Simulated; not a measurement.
# Ru2Se6, PBE with spin-orbit coupling: a self-consistent calculation at fixed positions

Program: an electronic-structure code (development build), plane waves with its own PAW datasets. The cell is a known structure type with other elements put in, then strained and with its atoms displaced. It was generated, and needn't be a real material.

## Input

Lengths are in Å, energies in eV and positions fractional. Keys for the starting density, mixing and convergence are left out.

```yaml
crystal:
  lattice:
    - [0.010849, -3.44331, 5.001236]
    - [2.73951, -1.995661, -4.998243]
    - [3.776924, 1.992872, 5.010637]
  atoms:
    - { symbol: Ru, position: [0.933773, 0.979313, 0.026242], spin: 2, spin_axis: [0.57369, 0.3027, 0.76108] }
    - { symbol: Ru, position: [0.534397, 0.549583, 0.51511], spin: 2, spin_axis: [0.57369, 0.3027, 0.76108] }
    - { symbol: Se, position: [0.386369, 0.877725, 0.766258] }
    - { symbol: Se, position: [0.103099, 0.261127, 0.781426] }
    - { symbol: Se, position: [0.770603, 0.631403, 0.742385] }
    - { symbol: Se, position: [0.583106, 0.082865, 0.230362] }
    - { symbol: Se, position: [0.916388, 0.779074, 0.249589] }
    - { symbol: Se, position: [0.267058, 0.400153, 0.235492] }
kpoints:
  mp_grid: { grid: [4, 4, 3], shift: [0.5, 0.5, 0.5] }
magnetization:
  noncollinear: true
  spin_orbit: true
scf:
  occupations: { method: fermi_dirac }
hamiltonian:
  pseudopotentials: { kind: paw_fr }
  xc: pbe
basis:
  ecutwfc: 420
```

## Result

- Free energy: -44574.0509 eV per cell, -5571.7564 eV per atom (its zero depends on the PAW datasets)
- Energy extrapolated to zero smearing: -44573.9452 eV per cell
- Valence electrons: 128
- k-points at the start of the run: 48
- Spin: spinor wavefunctions, with every site's spin moment under 0.01 μB

Electrons near each atom are the smooth valence density's integral over a sphere (radii in Å: Ru 1.40, Se 1.40). The spheres may overlap, only waves up to 11 Å⁻¹ are summed, and the values aren't ionic charges.

| Atom | Electrons |
|---|---|
| Ru 1 | 15.86 |
| Ru 2 | 15.55 |
| Se 3 | 15.10 |
| Se 4 | 14.89 |
| Se 5 | 15.33 |
| Se 6 | 15.17 |
| Se 7 | 15.14 |
| Se 8 | 14.88 |

Long-wave Fourier components of the smooth valence density, as its integral over the cell times exp(-iG·r), in electrons:

| h k l | d, Å | Re | Im |
|---|---|---|---|
| 0 0 1 | 5.558 | 6.43 | -1.16 |
| 1 0 0 | 5.050 | 0.05 | 4.54 |
| 1 -1 1 | 5.003 | -3.02 | 3.33 |
| 0 1 0 | 4.983 | 3.35 | 10.2 |
| 0 1 -1 | 4.480 | 32.8 | 0.84 |
| 1 0 1 | 4.439 | 26.6 | -0.70 |
| 1 -1 0 | 4.418 | 30.9 | 6.23 |
| 1 0 -1 | 3.290 | 15.6 | -1.45 |
| 1 -1 2 | 3.272 | 11.8 | -1.12 |
| 0 1 1 | 3.237 | 15.0 | -10.5 |
| 1 1 0 | 3.047 | -15.0 | 3.91 |
| 2 -1 1 | 3.036 | -11.1 | 3.59 |
| 1 -2 1 | 3.019 | -15.0 | 3.18 |
| 0 1 -2 | 2.838 | -3.87 | -0.36 |

This state isn't known to be the ground state.
